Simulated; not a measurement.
# CsIN3O6F, PBE: a self-consistent calculation at fixed positions

Program: an electronic-structure code (development build), plane waves with its own PAW datasets. The cell is a crystal's, with a point defect. It was generated, and needn't be a real material.

## Input

Lengths are in Å, energies in eV and positions fractional. Keys for the starting density, mixing and convergence are left out.

```yaml
crystal:
  lattice:
    - [5.778057, 0.062005, -0.03031]
    - [0.062005, 5.66544, 0.253576]
    - [-0.03031, 0.253576, 5.895754]
  atoms:
    - { symbol: Cs, position: [0.986978, 0.993646, 0.018471] }
    - { symbol: I, position: [0.499128, 0.507307, 0.50933] }
    - { symbol: "N", position: [0.004027, 0.510198, 0.507708] }
    - { symbol: "N", position: [0.485359, 0.004698, 0.487669] }
    - { symbol: "N", position: [0.500594, 0.510564, 0.960718] }
    - { symbol: O, position: [0.00515, 0.235716, 0.508055] }
    - { symbol: O, position: [0.024775, 0.781652, 0.502105] }
    - { symbol: O, position: [0.504331, 0.98053, 0.245491] }
    - { symbol: O, position: [0.492889, 0.006133, 0.75736] }
    - { symbol: O, position: [0.250025, 0.511874, 0.000651] }
    - { symbol: O, position: [0.738755, 0.503117, 0.999999] }
    - { symbol: F, position: [0.754931, 0.845102, 0.513504] }
kpoints:
  mp_grid: { grid: [3, 3, 3], shift: [0.5, 0.5, 0.5] }
magnetization:
  spin_polarized: false
scf:
  occupations: { method: fermi_dirac, width: 0.0272 }
hamiltonian:
  pseudopotentials: { kind: paw }
  xc: pbe
total_charge: 2
basis:
  ecutwfc: 420
```

## Result

- Free energy: -18526.8787 eV per cell, -1543.9066 eV per atom (its zero depends on the PAW datasets)
- Energy extrapolated to zero smearing: -18526.8704 eV per cell
- Valence electrons: 82
- k-points at the start of the run: 14
- Spin: not polarised

Electrons near each atom are the smooth valence density's integral over a sphere (radii in Å: Cs 1.40, I 1.40, N 1.02, O 0.95, F 0.96). The spheres may overlap, only waves up to 11 Å⁻¹ are summed, and the values aren't ionic charges.

| Atom | Electrons |
|---|---|
| Cs 1 | 6.63 |
| I 2 | 14.62 |
| N 3 | 4.48 |
| N 4 | 4.60 |
| N 5 | 4.81 |
| O 6 | 5.28 |
| O 7 | 5.35 |
| O 8 | 5.41 |
| O 9 | 5.27 |
| O 10 | 5.35 |
| O 11 | 5.46 |
| F 12 | 6.62 |

Long-wave Fourier components of the smooth valence density, as its integral over the cell times exp(-iG·r), in electrons:

| h k l | d, Å | Re | Im |
|---|---|---|---|
| 0 0 1 | 5.878 | -18.3 | 1.94 |
| 1 0 0 | 5.777 | -12.3 | 5.26 |
| 0 1 0 | 5.648 | -6.71 | 7.44 |
| 0 1 1 | 4.264 | -0.06 | -6.94 |
| 1 0 -1 | 4.145 | 2.92 | -2.75 |
| 1 0 1 | 4.096 | 2.59 | -5.64 |
| 1 1 0 | 4.085 | 1.17 | 2.55 |
| 1 -1 0 | 3.994 | 9.23 | 4.00 |
| 0 1 -1 | 3.905 | -1.41 | -2.28 |
| 1 1 1 | 3.444 | 5.23 | -1.61 |
| 1 -1 -1 | 3.417 | -3.57 | -4.22 |
| 1 1 -1 | 3.271 | 5.67 | -3.10 |
| 1 -1 1 | 3.201 | -2.66 | -1.13 |
| 0 0 2 | 2.939 | 34.1 | -1.50 |

This state isn't known to be the ground state.
